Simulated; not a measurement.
# CAsBr, a composed functional: a self-consistent calculation at fixed positions

Program: an electronic-structure code (development build), plane waves with its own PAW datasets. The system is an isolated atom, molecule or cluster in a periodic box.

## Input

Lengths are in Å, energies in eV and positions fractional. Keys for the starting density, mixing and convergence are left out.

```yaml
crystal:
  lattice:
    - [12.671216, 0.0, 0.0]
    - [0.0, 13.23191, 0.0]
    - [0.0, 0.0, 11.216315]
  atoms:
    - { symbol: C, position: [0.47961434, 0.483914819, 0.496019791] }
    - { symbol: As, position: [0.414457858, 0.396895444, 0.468218385] }
    - { symbol: Br, position: [0.585542142, 0.603104556, 0.531781615] }
kpoints:
  mp_grid: { grid: [1, 1, 1], shift: [0.0, 0.0, 0.0] }
magnetization:
  spin_polarized: false
scf:
  occupations: { method: fermi_dirac }
  lower_state_search: "off"
hamiltonian:
  pseudopotentials: { kind: paw }
  xc: { exchange: { pbe: 0.84, rpbe: 0.16 }, correlation: pbe }
basis:
  ecutwfc: 420
```

## Result

- Free energy: -7887.1781 eV per cell, -2629.0594 eV per atom (its zero depends on the PAW datasets)
- Energy extrapolated to zero smearing: -7887.1781 eV per cell
- Valence electrons: 26
- k-points at the start of the run: 1
- Spin: not polarised

Electrons near each atom are the smooth valence density's integral over a sphere (radii in Å: C 1.06, As 1.40, Br 1.40). The spheres may overlap, only waves up to 11 Å⁻¹ are summed, and the values aren't ionic charges.

| Atom | Electrons |
|---|---|
| C 1 | 4.41 |
| As 2 | 14.94 |
| Br 3 | 5.94 |

Long-wave Fourier components of the smooth valence density, as the integral over the cell of the density times exp(-iG·r), in electrons:

| h k l | d, Å | Re | Im |
|---|---|---|---|
| 0 1 0 | 13.232 | -20.9 | -5.11 |
| 1 0 0 | 12.671 | -22.1 | -4.51 |
| 0 0 1 | 11.216 | -24.4 | -1.65 |
| 1 1 0 | 9.152 | 11.5 | 8.04 |
| 1 -1 0 | 9.152 | 24.2 | -0.75 |
| 0 1 1 | 8.556 | 17.2 | 6.31 |
| 0 1 -1 | 8.556 | 22.1 | 3.67 |
| 1 0 1 | 8.399 | 18.7 | 5.81 |
| 1 0 -1 | 8.399 | 22.8 | 2.99 |
| 1 1 1 | 7.091 | -7.26 | -8.49 |
| 1 1 -1 | 7.091 | -14.5 | -7.21 |
| 1 -1 1 | 7.091 | -23.2 | -0.89 |
| 1 -1 -1 | 7.091 | -22.3 | 2.37 |
| 0 2 0 | 6.616 | 8.86 | 8.15 |

This state isn't known to be the ground state.
